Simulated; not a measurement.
# Au4Cd3, a composed functional: a self-consistent calculation at fixed positions

Program: an electronic-structure code (development build), plane waves with its own PAW datasets. The cell is a crystal's, with a point defect. It was generated, and needn't be a real material.

## Input

Lengths are in Å, energies in eV and positions fractional. Keys for the starting density, mixing and convergence are left out.

```yaml
crystal:
  lattice:
    - [3.403036, 3.323864, -3.353697]
    - [-3.368012, 3.34045, 3.405307]
    - [3.319833, 0.043316, 3.313811]
  atoms:
    - { symbol: Au, position: [0.003742, 0.037765, 0.961707] }
    - { symbol: Au, position: [0.479943, 0.532845, 0.956156] }
    - { symbol: Au, position: [0.765803, 0.269113, 0.491994] }
    - { symbol: Au, position: [0.243865, 0.778595, 0.534569] }
    - { symbol: Cd, position: [0.280233, 0.247716, 0.514955] }
    - { symbol: Cd, position: [0.483335, 0.966415, 0.968924] }
    - { symbol: Cd, position: [0.955759, 0.466794, 0.001303] }
kpoints:
  mp_grid: { grid: [4, 4, 4], shift: [0.5, 0.5, 0.5] }
magnetization:
  spin_polarized: false
scf:
  occupations: { method: fermi_dirac }
  lower_state_search: "off"
hamiltonian:
  pseudopotentials: { kind: paw }
  xc: { exchange: { b88: 0.89, slater: 0.11 }, correlation: pbe }
basis:
  ecutwfc: 420
```

## Result

- Free energy: -77327.8112 eV per cell, -11046.8302 eV per atom (its zero depends on the PAW datasets)
- Energy extrapolated to zero smearing: -77327.7774 eV per cell
- Valence electrons: 136
- k-points at the start of the run: 32
- Spin: not polarised

Electrons near each atom are the smooth valence density's integral over a sphere (radii in Å: Au 1.40, Cd 1.40). The spheres may overlap, only waves up to 11 Å⁻¹ are summed, and the values aren't ionic charges.

| Atom | Electrons |
|---|---|
| Au 1 | 17.81 |
| Au 2 | 17.83 |
| Au 3 | 17.81 |
| Au 4 | 17.83 |
| Cd 5 | 18.84 |
| Cd 6 | 18.90 |
| Cd 7 | 18.85 |

Long-wave Fourier components of the smooth valence density, as its integral over the cell times exp(-iG·r), in electrons:

| h k l | d, Å | Re | Im |
|---|---|---|---|
| 0 1 0 | 5.477 | 1.09 | -18.0 |
| 1 0 0 | 5.459 | -1.51 | -16.6 |
| 1 -1 0 | 4.784 | -17.8 | 1.90 |
| 0 0 1 | 4.690 | 15.7 | 15.1 |
| 0 1 1 | 3.587 | -3.98 | 17.9 |
| 1 0 1 | 3.586 | 6.84 | 11.2 |
| 0 1 -1 | 3.538 | 1.50 | 11.6 |
| 1 0 -1 | 3.529 | -4.80 | 18.4 |
| 1 -1 1 | 3.352 | 5.12 | 16.0 |
| 1 -1 -1 | 3.346 | 7.57 | 10.2 |
| 1 1 0 | 3.332 | 9.63 | -17.7 |
| 1 -2 0 | 2.881 | 1.05 | 13.3 |
| 2 -1 0 | 2.873 | -7.01 | -19.7 |
| 1 1 1 | 2.740 | -9.31 | -7.87 |

This state isn't known to be the ground state.
